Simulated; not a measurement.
# Au, r2SCAN: a self-consistent calculation at fixed positions

Program: an electronic-structure code (development build), plane waves with its own PAW datasets. The system is an isolated atom, molecule or cluster in a periodic box.

## Input

Lengths are in Å, energies in eV and positions fractional. Keys for the starting density, mixing and convergence are left out.

```yaml
crystal:
  lattice:
    - [9.033848, 0.0, 0.0]
    - [0.0, 10.935026, 0.0]
    - [0.0, 0.0, 11.454194]
  atoms:
    - { symbol: Au, position: [0.604961, 0.240058, 0.781018] }
kpoints:
  mp_grid: { grid: [1, 1, 1], shift: [0.0, 0.0, 0.0] }
magnetization:
  spin_polarized: false
scf:
  occupations: { method: gaussian, width: 0.0258 }
  lower_state_search: "off"
hamiltonian:
  pseudopotentials: { kind: paw }
  xc: r2scan
basis:
  ecutwfc: 500
```

## Result

- Free energy: -13159.7565 eV per cell, -13159.7565 eV per atom (its zero depends on the PAW datasets)
- Energy extrapolated to zero smearing: -13159.7492 eV per cell
- Valence electrons: 19
- k-points at the start of the run: 1
- Spin: not polarised

Electrons near each atom are the smooth valence density's integral over a sphere (radii in Å: Au 1.40). The spheres may overlap, only waves up to 11 Å⁻¹ are summed, and the values aren't ionic charges.

| Atom | Electrons |
|---|---|
| Au 1 | 17.58 |

Long-wave Fourier components of the smooth valence density, as its integral over the cell times exp(-iG·r), in electrons:

| h k l | d, Å | Re | Im |
|---|---|---|---|
| 0 0 1 | 11.454 | 3.55 | 18.0 |
| 0 1 0 | 10.935 | 1.14 | -18.2 |
| 1 0 0 | 9.034 | -14.2 | 11.0 |
| 0 1 1 | 7.909 | 17.5 | -2.32 |
| 0 1 -1 | 7.909 | -17.0 | -4.48 |
| 1 0 1 | 7.093 | -13.0 | -11.4 |
| 1 0 -1 | 7.093 | 7.75 | 15.5 |
| 1 1 0 | 6.965 | 9.69 | 14.3 |
| 1 -1 0 | 6.965 | -11.4 | -12.9 |
| 1 1 1 | 5.951 | -11.7 | 11.8 |
| 1 1 -1 | 5.951 | 15.3 | -6.51 |
| 1 -1 1 | 5.951 | 10.1 | -13.2 |
| 1 -1 -1 | 5.951 | -14.4 | 8.38 |
| 0 0 2 | 5.727 | -15.2 | 6.27 |

This state isn't known to be the ground state.
